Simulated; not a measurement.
# Fe2Cl4, r2SCAN +U with spin-orbit coupling: a self-consistent calculation at fixed positions

Program: an electronic-structure code (development build), plane waves with its own PAW datasets. The cell is a known structure type with other elements put in, at an estimated volume. It was generated, and needn't be a real material.

## Input

Lengths are in Å, energies in eV and positions fractional. Keys for the starting density, mixing and convergence are left out.

```yaml
crystal:
  lattice:
    - [5.80568179, 0.0, 0.0]
    - [0.0, 5.80568179, 0.0]
    - [0.0, 0.0, 3.81637466]
  atoms:
    - { symbol: Fe, position: [0.0, 0.0, 0.0] }
    - { symbol: Fe, position: [0.5, 0.5, 0.5] }
    - { symbol: Cl, position: [0.304, 0.304, 0.0] }
    - { symbol: Cl, position: [0.696, 0.696, 0.0] }
    - { symbol: Cl, position: [0.804, 0.196, 0.5] }
    - { symbol: Cl, position: [0.196, 0.804, 0.5] }
kpoints:
  mp_grid: { grid: [3, 3, 5], shift: [0.5, 0.5, 0.0] }
magnetization:
  noncollinear: true
  spin_orbit: true
scf:
  occupations: { method: fermi_dirac, width: 0.0223 }
hamiltonian:
  pseudopotentials: { kind: paw_fr }
  xc: r2scan
  hubbard:
    projectors: all-electron-ortho-atomic
    sites: [{ species: Fe, l: d, u_eff: 3.28 }]
basis:
  ecutwfc: 500
```

## Result

- Free energy: -13302.6151 eV per cell, -2217.1025 eV per atom (its zero depends on the PAW datasets)
- Energy extrapolated to zero smearing: -13302.6151 eV per cell
- Valence electrons: 60
- k-points at the start of the run: 9
- Spin: spinor wavefunctions, with every site's spin moment under 0.01 μB

Electrons near each atom are the smooth valence density's integral over a sphere (radii in Å: Fe 1.40, Cl 1.28). The spheres may overlap, only waves up to 11 Å⁻¹ are summed, and the values aren't ionic charges.

| Atom | Electrons |
|---|---|
| Fe 1 | 15.07 |
| Fe 2 | 15.07 |
| Cl 3 | 6.24 |
| Cl 4 | 6.24 |
| Cl 5 | 6.24 |
| Cl 6 | 6.24 |

Eigenvalues of the Hubbard occupation matrices (spin and orbital together):

- Fe 1 3d: 0.13 0.13 0.14 0.14 0.99 0.99 0.99 0.99 1.00 1.00
- Fe 2 3d: 0.13 0.13 0.14 0.14 0.99 0.99 0.99 0.99 1.00 1.00

Long-wave Fourier components of the smooth valence density, as the integral over the cell of the density times exp(-iG·r), in electrons:

| h k l | d, Å | Re | Im |
|---|---|---|---|
| 1 1 0 | 4.105 | 27.9 | 0.00 |
| 1 -1 0 | 4.105 | 27.9 | 0.00 |
| 0 1 1 | 3.189 | 18.3 | 0.00 |
| 0 1 -1 | 3.189 | 18.3 | 0.00 |
| 1 0 1 | 3.189 | 18.3 | 0.00 |
| 1 0 -1 | 3.189 | 18.3 | 0.00 |
| 0 2 0 | 2.903 | 12.0 | 0.00 |
| 2 0 0 | 2.903 | 12.0 | 0.00 |
| 1 1 1 | 2.795 | -11.1 | 0.00 |
| 1 1 -1 | 2.795 | -11.1 | 0.00 |
| 1 -1 1 | 2.795 | 11.1 | 0.00 |
| 1 -1 -1 | 2.795 | 11.1 | 0.00 |
| 1 2 0 | 2.596 | 6.54 | 0.00 |
| 1 -2 0 | 2.596 | -6.54 | 0.00 |

A later search on this cell and these settings reached a lower state, so the state above isn't the ground state.
